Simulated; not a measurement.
# Sr2Co2O6, PBE: a self-consistent calculation at fixed positions

Program: an electronic-structure code (development build), plane waves with its own PAW datasets. The cell is a slab in vacuum. It was generated, and needn't be a real material.

## Input

Lengths are in Å, energies in eV and positions fractional. Keys for the starting density, mixing and convergence are left out.

```yaml
crystal:
  lattice:
    - [3.781214, 0.0, 0.0]
    - [0.006598, -3.741869, 0.0]
    - [0.0, 0.0, 18.823142]
  atoms:
    - { symbol: Sr, position: [0.999795, 0.00597, 0.152694], spin: 0.0 }
    - { symbol: Sr, position: [0.993102, 0.010802, 0.354941], spin: 0.0 }
    - { symbol: Co, position: [0.493022, 0.501764, 0.053595], spin: 3.0 }
    - { symbol: Co, position: [0.486366, 0.503007, 0.254526], spin: 3.0 }
    - { symbol: O, position: [0.99005, 0.497196, 0.049895], spin: 0.0 }
    - { symbol: O, position: [0.994785, 0.487258, 0.250164], spin: 0.0 }
    - { symbol: O, position: [0.497169, 0.496592, 0.149825], spin: 0.0 }
    - { symbol: O, position: [0.491814, 0.505622, 0.35497], spin: 0.0 }
    - { symbol: O, position: [0.498821, 0.003109, 0.049577], spin: 0.0 }
    - { symbol: O, position: [0.500511, 0.001188, 0.254024], spin: 0.0 }
kpoints:
  mp_grid: { grid: [5, 5, 1], shift: [0.5, 0.5, 0.0] }
magnetization:
  spin_polarized: true
scf:
  occupations: { method: fermi_dirac }
hamiltonian:
  pseudopotentials: { kind: paw }
  xc: pbe
basis:
  ecutwfc: 420
```

## Result

- Free energy: -20745.9887 eV per cell, -2074.5989 eV per atom (its zero depends on the PAW datasets)
- Energy extrapolated to zero smearing: -20745.8890 eV per cell
- Valence electrons: 90
- k-points at the start of the run: 13
- Spin: collinear
- Total spin moment of the cell: about 5.6 μB

Electrons near each atom are the smooth valence density's integral over a sphere (radii in Å: Sr 1.40, Co 1.39, O 0.95). The spheres may overlap, only waves up to 11 Å⁻¹ are summed, and the values aren't ionic charges. The spin moments are the program's own, from other spheres that don't overlap.

| Atom | Electrons | Spin moment, μB |
|---|---|---|
| Sr 1 | 8.12 | 0.01 |
| Sr 2 | 8.05 | 0.00 |
| Co 3 | 17.67 | 1.98 |
| Co 4 | 17.90 | 1.72 |
| O 5 | 5.58 | 0.36 |
| O 6 | 5.68 | 0.17 |
| O 7 | 5.68 | 0.16 |
| O 8 | 5.60 | 0.10 |
| O 9 | 5.59 | 0.36 |
| O 10 | 5.69 | 0.19 |

Long-wave Fourier components of the smooth valence density, as its integral over the cell times exp(-iG·r), in electrons:

| h k l | d, Å | Re | Im |
|---|---|---|---|
| 0 0 1 | 18.823 | 26.2 | -63.2 |
| 0 0 2 | 9.412 | -14.5 | -15.4 |
| 0 0 3 | 6.274 | 16.3 | -4.69 |
| 0 0 4 | 4.706 | 11.2 | -25.1 |
| 1 0 0 | 3.781 | -25.5 | -1.40 |
| 0 0 5 | 3.765 | -1.80 | -25.1 |
| 0 1 0 | 3.742 | -25.5 | -0.76 |
| 1 0 1 | 3.707 | -13.2 | 16.4 |
| 1 0 -1 | 3.707 | -10.9 | -17.0 |
| 0 1 1 | 3.670 | -12.9 | 16.6 |
| 0 1 -1 | 3.670 | -11.7 | -16.8 |
| 1 0 2 | 3.509 | 2.10 | 7.91 |
| 1 0 -2 | 3.509 | 2.50 | -6.41 |
| 0 1 2 | 3.477 | 2.25 | 7.95 |

This state isn't known to be the ground state.
